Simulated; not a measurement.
# NaScF2, PBE: a self-consistent calculation at fixed positions

Program: an electronic-structure code (development build), plane waves with its own PAW datasets. The cell is a known structure type with other elements put in, at an estimated volume. It was generated, and needn't be a real material.

## Input

Lengths are in Å, energies in eV and positions fractional. Keys for the starting density, mixing and convergence are left out.

```yaml
crystal:
  lattice:
    - [3.297063, 0.0, 0.0]
    - [-1.648531, 2.855344, 0.0]
    - [0.0, -1.903559, 5.647839]
  atoms:
    - { symbol: Na, position: [0.5, 0.0, 0.5] }
    - { symbol: Sc, position: [0.0, 0.0, 0.0] }
    - { symbol: F, position: [0.262, 0.524, 0.786] }
    - { symbol: F, position: [0.738, 0.476, 0.214] }
kpoints:
  mp_grid: { grid: [6, 7, 3], shift: [0.5, 0.0, 0.5] }
magnetization:
  spin_polarized: false
scf:
  occupations: { method: fermi_dirac }
  lower_state_search: "off"
hamiltonian:
  pseudopotentials: { kind: paw }
  xc: pbe
basis:
  ecutwfc: 420
```

## Result

- Free energy: -5241.8933 eV per cell, -1310.4733 eV per atom (its zero depends on the PAW datasets)
- Energy extrapolated to zero smearing: -5241.8549 eV per cell
- Valence electrons: 34
- k-points at the start of the run: 63
- Spin: not polarised

Electrons near each atom are the smooth valence density's integral over a sphere (radii in Å: Na 1.40, Sc 1.40, F 0.96). The spheres may overlap, only waves up to 11 Å⁻¹ are summed, and the values aren't ionic charges.

| Atom | Electrons |
|---|---|
| Na 1 | 8.38 |
| Sc 2 | 9.78 |
| F 3 | 6.72 |
| F 4 | 6.72 |

Long-wave Fourier components of the smooth valence density, as its integral over the cell times exp(-iG·r), in electrons:

| h k l | d, Å | Re | Im |
|---|---|---|---|
| 0 0 1 | 5.648 | 4.01 | 0.00 |
| 0 0 2 | 2.824 | 3.09 | 0.00 |
| 0 1 -1 | 2.816 | -1.22 | 0.00 |
| 1 -1 0 | 2.816 | -1.21 | 0.00 |
| 1 0 0 | 2.816 | -1.21 | 0.00 |
| 1 -1 1 | 2.706 | 2.05 | 0.00 |
| 0 1 0 | 2.706 | 2.05 | 0.00 |
| 1 0 -1 | 2.706 | 2.05 | 0.00 |
| 0 1 -2 | 2.368 | 20.0 | 0.00 |
| 1 0 1 | 2.368 | 20.0 | 0.00 |
| 1 -1 -1 | 2.368 | 20.0 | 0.00 |
| 1 -1 2 | 2.183 | -4.14 | 0.00 |
| 0 1 1 | 2.183 | -4.14 | 0.00 |
| 1 0 -2 | 2.183 | -4.14 | 0.00 |

This state isn't known to be the ground state.
